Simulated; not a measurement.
# MnK2Cl6, PBE +U: a self-consistent calculation at fixed positions

Program: an electronic-structure code (development build), plane waves with its own PAW datasets. The cell is a known structure type with other elements put in, at an estimated volume. It was generated, and needn't be a real material.

## Input

Lengths are in Å, energies in eV and positions fractional. Keys for the starting density, mixing and convergence are left out.

```yaml
crystal:
  lattice:
    - [0.0, 4.89777123, 4.89777123]
    - [4.89777123, 0.0, 4.89777123]
    - [4.89777123, 4.89777123, 0.0]
  atoms:
    - { symbol: Mn, position: [0.0, 0.0, 0.0], spin: 3.0 }
    - { symbol: K, position: [0.25, 0.25, 0.25] }
    - { symbol: K, position: [0.75, 0.75, 0.75] }
    - { symbol: Cl, position: [0.773310926, 0.226689074, 0.226689074] }
    - { symbol: Cl, position: [0.226689074, 0.773310926, 0.773310926] }
    - { symbol: Cl, position: [0.226689074, 0.773310926, 0.226689074] }
    - { symbol: Cl, position: [0.773310926, 0.226689074, 0.773310926] }
    - { symbol: Cl, position: [0.226689074, 0.226689074, 0.773310926] }
    - { symbol: Cl, position: [0.773310926, 0.773310926, 0.226689074] }
kpoints:
  mp_grid: { grid: [3, 3, 3], shift: [0.0, 0.0, 0.0] }
magnetization:
  spin_polarized: true
scf:
  occupations: { method: fermi_dirac, width: 0.0395 }
hamiltonian:
  pseudopotentials: { kind: paw }
  xc: pbe
  hubbard:
    projectors: all-electron-ortho-atomic
    sites: [{ species: Mn, l: d, u_eff: 6.25 }]
basis:
  ecutwfc: 420
```

## Result

- Free energy: -13460.2258 eV per cell, -1495.5806 eV per atom (its zero depends on the PAW datasets)
- Energy extrapolated to zero smearing: -13460.2258 eV per cell
- Valence electrons: 75
- k-points at the start of the run: 4
- Spin: collinear
- Total spin moment of the cell: about 3.0 μB

Electrons near each atom are the smooth valence density's integral over a sphere (radii in Å: Mn 1.40, K 1.40, Cl 1.28). The spheres may overlap, only waves up to 11 Å⁻¹ are summed, and the values aren't ionic charges. The spin moments are the program's own, from other spheres that don't overlap.

| Atom | Electrons | Spin moment, μB |
|---|---|---|
| Mn 1 | 14.99 | 3.35 |
| K 2 | 7.79 | 0.00 |
| K 3 | 7.79 | 0.00 |
| Cl 4 | 6.25 | -0.09 |
| Cl 5 | 6.25 | -0.09 |
| Cl 6 | 6.25 | -0.09 |
| Cl 7 | 6.25 | -0.09 |
| Cl 8 | 6.25 | -0.09 |
| Cl 9 | 6.25 | -0.09 |

Eigenvalues of the Hubbard occupation matrices (spin up; spin down):

- Mn 1 3d: 0.72 0.72 1.00 1.00 1.00; 0.07 0.07 0.07 0.29 0.29

Long-wave Fourier components of the smooth valence density, as its integral over the cell times exp(-iG·r), in electrons:

| h k l | d, Å | Re | Im |
|---|---|---|---|
| 0 0 1 | 5.655 | 18.2 | 0.00 |
| 0 1 0 | 5.655 | 18.2 | 0.00 |
| 1 0 0 | 5.655 | 18.2 | 0.00 |
| 1 1 1 | 5.655 | 18.2 | 0.00 |
| 0 1 1 | 4.898 | 10.2 | 0.00 |
| 1 0 1 | 4.898 | 10.2 | 0.00 |
| 1 1 0 | 4.898 | 10.2 | 0.00 |
| 0 1 -1 | 3.463 | 14.5 | 0.00 |
| 1 0 -1 | 3.463 | 14.5 | 0.00 |
| 1 1 2 | 3.463 | 14.5 | 0.00 |
| 1 2 1 | 3.463 | 14.5 | 0.00 |
| 1 -1 0 | 3.463 | 14.5 | 0.00 |
| 2 1 1 | 3.463 | 14.5 | 0.00 |
| 0 1 2 | 2.954 | 9.15 | 0.00 |

This state isn't known to be the ground state.
